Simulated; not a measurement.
# O12Sr4Cr2W2, PBE +U: a self-consistent calculation at fixed positions

Program: an electronic-structure code (development build), plane waves with its own PAW datasets. The cell is a known structure type with other elements put in, at an estimated volume. It was generated, and needn't be a real material.

## Input

Lengths are in Å, energies in eV and positions fractional. Keys for the starting density, mixing and convergence are left out.

```yaml
crystal:
  lattice:
    - [5.46937916, 5.46937916, 0.0]
    - [-5.46937916, 5.46937916, 0.0]
    - [2.73468907, 2.73468907, -4.23947807]
  atoms:
    - { symbol: O, position: [0.2261, 0.0, 0.5478] }
    - { symbol: O, position: [0.7261, 0.5, 0.5478] }
    - { symbol: O, position: [0.2739, 0.5, 0.4522] }
    - { symbol: O, position: [0.7739, 0.0, 0.4522] }
    - { symbol: Sr, position: [0.0, 0.75, 0.5] }
    - { symbol: Sr, position: [0.5, 0.25, 0.5] }
    - { symbol: Sr, position: [0.0, 0.25, 0.5] }
    - { symbol: Sr, position: [0.5, 0.75, 0.5] }
    - { symbol: O, position: [0.2471, 0.0401, 0.0] }
    - { symbol: O, position: [0.7471, 0.5401, 0.0] }
    - { symbol: O, position: [0.4599, 0.7471, 0.0] }
    - { symbol: O, position: [0.9599, 0.2471, 0.0] }
    - { symbol: O, position: [0.2529, 0.4599, 0.0] }
    - { symbol: O, position: [0.7529, 0.9599, 0.0] }
    - { symbol: O, position: [0.0401, 0.7529, 0.0] }
    - { symbol: O, position: [0.5401, 0.2529, 0.0] }
    - { symbol: Cr, position: [0.0, 0.5, 0.0], spin: 3.0 }
    - { symbol: Cr, position: [0.5, 0.0, 0.0], spin: 3.0 }
    - { symbol: W, position: [0.0, 0.0, 0.0], spin: 1.0 }
    - { symbol: W, position: [0.5, 0.5, 0.0], spin: 1.0 }
kpoints:
  mp_grid: { grid: [3, 3, 4], shift: [0.5, 0.5, 0.5] }
magnetization:
  spin_polarized: true
scf:
  occupations: { method: fermi_dirac }
hamiltonian:
  pseudopotentials: { kind: paw }
  xc: pbe
  hubbard:
    projectors: all-electron-ortho-atomic
    sites: [{ species: Cr, l: d, u_eff: 1.83 }]
total_charge: -1
basis:
  ecutwfc: 420
```

## Result

- Free energy: -48515.8106 eV per cell, -2425.7905 eV per atom (its zero depends on the PAW datasets)
- Energy extrapolated to zero smearing: -48515.7425 eV per cell
- Valence electrons: 169
- k-points at the start of the run: 18
- Spin: collinear
- Total spin moment of the cell: about 6.8 μB

Electrons near each atom are the smooth valence density's integral over a sphere (radii in Å: O 0.95, Sr 1.40, Cr 1.40, W 1.40). The spheres may overlap, only waves up to 11 Å⁻¹ are summed, and the values aren't ionic charges. The spin moments are the program's own, from other spheres that don't overlap.

| Atom | Electrons | Spin moment, μB |
|---|---|---|
| O 1 | 5.76 | 0.04 |
| O 2 | 5.76 | 0.04 |
| O 3 | 5.76 | 0.04 |
| O 4 | 5.76 | 0.04 |
| Sr 5 | 8.06 | 0.00 |
| Sr 6 | 8.06 | 0.00 |
| Sr 7 | 8.06 | 0.00 |
| Sr 8 | 8.06 | 0.00 |
| O 9 | 5.79 | 0.00 |
| O 10 | 5.79 | 0.00 |
| O 11 | 5.79 | 0.00 |
| O 12 | 5.79 | 0.00 |
| O 13 | 5.79 | 0.00 |
| O 14 | 5.79 | 0.00 |
| O 15 | 5.79 | 0.00 |
| O 16 | 5.79 | 0.00 |
| Cr 17 | 13.82 | 2.84 |
| Cr 18 | 13.82 | 2.84 |
| W 19 | 13.60 | -0.11 |
| W 20 | 13.60 | -0.11 |

Long-wave Fourier components of the smooth valence density, as its integral over the cell times exp(-iG·r), in electrons:

| h k l | d, Å | Re | Im |
|---|---|---|---|
| 1 1 1 | 4.596 | 1.25 | 0.00 |
| 1 -1 1 | 4.596 | 1.25 | 0.00 |
| 1 1 0 | 4.596 | 1.25 | 0.00 |
| 1 -1 0 | 4.596 | 1.25 | 0.00 |
| 0 0 1 | 4.239 | 38.0 | 0.00 |
| 0 2 0 | 3.867 | 33.6 | 0.00 |
| 2 0 1 | 3.867 | 33.6 | 0.00 |
| 0 2 1 | 2.857 | 30.2 | 0.00 |
| 0 2 -1 | 2.857 | 30.2 | 0.00 |
| 2 0 0 | 2.857 | 30.2 | 0.00 |
| 2 0 2 | 2.857 | 30.2 | 0.00 |
| 2 2 1 | 2.735 | 34.5 | 0.00 |
| 2 -2 1 | 2.735 | 34.5 | 0.00 |
| 1 1 2 | 2.511 | -11.3 | 0.00 |

This state isn't known to be the ground state.
